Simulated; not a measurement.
# Sn2La2O12, a composed functional: a self-consistent calculation at fixed positions

Program: an electronic-structure code (development build), plane waves with its own PAW datasets. The cell is a known structure type with other elements put in, at an estimated volume. It was generated, and needn't be a real material.

## Input

Lengths are in Å, energies in eV and positions fractional. Keys for the starting density, mixing and convergence are left out.

```yaml
crystal:
  lattice:
    - [6.676012, 0.0, 0.0]
    - [0.0, 5.301209, 0.0]
    - [-2.898727, 0.0, 6.438238]
  atoms:
    - { symbol: Sn, position: [0.75, 0.031, 0.25] }
    - { symbol: Sn, position: [0.25, 0.969, 0.75] }
    - { symbol: La, position: [0.75, 0.48265, 0.75] }
    - { symbol: La, position: [0.25, 0.51735, 0.25] }
    - { symbol: O, position: [0.6795, 0.205, 0.9173] }
    - { symbol: O, position: [0.8205, 0.205, 0.5827] }
    - { symbol: O, position: [0.3205, 0.795, 0.0827] }
    - { symbol: O, position: [0.1795, 0.795, 0.4173] }
    - { symbol: O, position: [0.9184, 0.6849, 0.0332] }
    - { symbol: O, position: [0.5816, 0.6849, 0.4668] }
    - { symbol: O, position: [0.0816, 0.3151, 0.9668] }
    - { symbol: O, position: [0.4184, 0.3151, 0.5332] }
    - { symbol: O, position: [0.5101, 0.6842, 0.8082] }
    - { symbol: O, position: [0.9899, 0.6842, 0.6918] }
    - { symbol: O, position: [0.4899, 0.3158, 0.1918] }
    - { symbol: O, position: [0.0101, 0.3158, 0.3082] }
kpoints:
  mp_grid: { grid: [3, 4, 3], shift: [0.0, 0.5, 0.5] }
magnetization:
  spin_polarized: false
scf:
  occupations: { method: cold, width: 0.0107 }
  lower_state_search: "off"
hamiltonian:
  pseudopotentials: { kind: paw }
  xc: { exchange: { b88: 0.67, rpbe: 0.33 }, correlation: pbesol }
total_charge: 1
basis:
  ecutwfc: 420
```

## Result

- Free energy: -31479.2976 eV per cell, -1967.4561 eV per atom (its zero depends on the PAW datasets)
- Energy extrapolated to zero smearing: -31479.2975 eV per cell
- Valence electrons: 121
- k-points at the start of the run: 10
- Spin: not polarised

Electrons near each atom are the smooth valence density's integral over a sphere (radii in Å: Sn 1.40, La 1.40, O 0.95). The spheres may overlap, only waves up to 11 Å⁻¹ are summed, and the values aren't ionic charges.

| Atom | Electrons |
|---|---|
| Sn 1 | 11.78 |
| Sn 2 | 11.78 |
| La 3 | 9.08 |
| La 4 | 9.08 |
| O 5 | 5.44 |
| O 6 | 5.44 |
| O 7 | 5.44 |
| O 8 | 5.44 |
| O 9 | 5.42 |
| O 10 | 5.42 |
| O 11 | 5.42 |
| O 12 | 5.42 |
| O 13 | 5.45 |
| O 14 | 5.45 |
| O 15 | 5.45 |
| O 16 | 5.45 |

Long-wave Fourier components of the smooth valence density, as its integral over the cell times exp(-iG·r), in electrons:

| h k l | d, Å | Re | Im |
|---|---|---|---|
| 1 0 -1 | 5.758 | 4.90 | 0.00 |
| 0 1 0 | 5.301 | -4.76 | 0.00 |
| 0 1 1 | 4.092 | -6.39 | 0.00 |
| 0 1 -1 | 4.092 | 6.39 | 0.00 |
| 1 1 0 | 3.998 | 12.4 | 0.00 |
| 1 -1 0 | 3.998 | -12.4 | 0.00 |
| 1 1 -1 | 3.900 | -33.2 | 0.00 |
| 1 -1 -1 | 3.900 | -33.2 | 0.00 |
| 1 0 1 | 3.725 | 1.94 | 0.00 |
| 0 0 2 | 3.219 | -13.6 | 0.00 |
| 1 1 1 | 3.048 | 16.4 | 0.00 |
| 1 -1 1 | 3.048 | 16.4 | 0.00 |
| 2 0 0 | 3.044 | -8.81 | 0.00 |
| 1 1 -2 | 2.921 | -12.5 | 0.00 |

This state isn't known to be the ground state.
